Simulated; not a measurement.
# Sr2F2Zn2P2, HSE06: a self-consistent calculation at fixed positions

Program: an electronic-structure code (development build), plane waves with its own PAW datasets. The cell is strained, with displaced atoms. It was generated, and needn't be a real material.

## Input

Lengths are in Å, energies in eV and positions fractional. Keys for the starting density, mixing and convergence are left out.

```yaml
crystal:
  lattice:
    - [4.000566, -0.019878, 0.020993]
    - [-0.019878, 3.986102, -0.01491]
    - [0.046924, -0.033327, 8.858507]
  atoms:
    - { symbol: Sr, position: [0.274391, 0.146762, 0.329104] }
    - { symbol: Sr, position: [0.693853, 0.745672, 0.637356] }
    - { symbol: F, position: [0.205013, 0.729641, 0.505637] }
    - { symbol: F, position: [0.767241, 0.274387, 0.509233] }
    - { symbol: Zn, position: [0.274894, 0.678866, 0.009024] }
    - { symbol: Zn, position: [0.745698, 0.160592, 0.986146] }
    - { symbol: P, position: [0.799221, 0.734647, 0.200646] }
    - { symbol: P, position: [0.22872, 0.310921, 0.834675] }
kpoints:
  mp_grid: { grid: [3, 3, 1], shift: [0, 0, 0] }
magnetization:
  spin_polarized: false
scf:
  occupations: { method: gaussian, width: 0.0792 }
hamiltonian:
  pseudopotentials: { kind: paw }
  xc: hse06
basis:
  ecutwfc: 420
```

## Result

The hybrid ran on the mesh above. Its free energy and density were then corrected to a 5×5×2 mesh, by adding the change that a PBE run showed between the two meshes.

- Free energy: -16868.5700 eV per cell, -2108.5713 eV per atom (its zero depends on the PAW datasets)
- Valence electrons: 68
- k-points at the start of the run: 5
- Spin: not polarised

Electrons near each atom are the smooth valence density's integral over a sphere (radii in Å: Sr 1.40, F 0.96, Zn 1.40, P 1.39). The spheres may overlap, only waves up to 11 Å⁻¹ are summed, and the values aren't ionic charges.

| Atom | Electrons |
|---|---|
| Sr 1 | 8.13 |
| Sr 2 | 8.17 |
| F 3 | 6.80 |
| F 4 | 6.79 |
| Zn 5 | 11.44 |
| Zn 6 | 11.22 |
| P 7 | 4.54 |
| P 8 | 4.71 |

Long-wave Fourier components of the smooth valence density, as its integral over the cell times exp(-iG·r), in electrons:

| h k l | d, Å | Re | Im |
|---|---|---|---|
| 0 0 1 | 8.858 | 2.69 | -0.51 |
| 0 0 2 | 4.429 | 23.4 | -0.66 |
| 1 0 0 | 4.000 | -1.13 | -0.08 |
| 0 1 0 | 3.986 | 1.40 | 1.98 |
| 1 0 1 | 3.660 | -7.72 | -2.56 |
| 0 1 -1 | 3.645 | 2.92 | 1.75 |
| 1 0 -1 | 3.631 | 3.88 | -0.42 |
| 0 1 1 | 3.625 | -1.94 | -4.65 |
| 1 0 2 | 2.984 | 9.32 | 2.26 |
| 0 1 -2 | 2.974 | -13.8 | -2.10 |
| 1 0 -2 | 2.953 | -7.71 | 0.66 |
| 0 0 3 | 2.953 | 10.7 | 6.26 |
| 0 1 2 | 2.952 | 10.1 | 4.47 |
| 1 -1 0 | 2.838 | -14.5 | 6.25 |

This state isn't known to be the ground state.
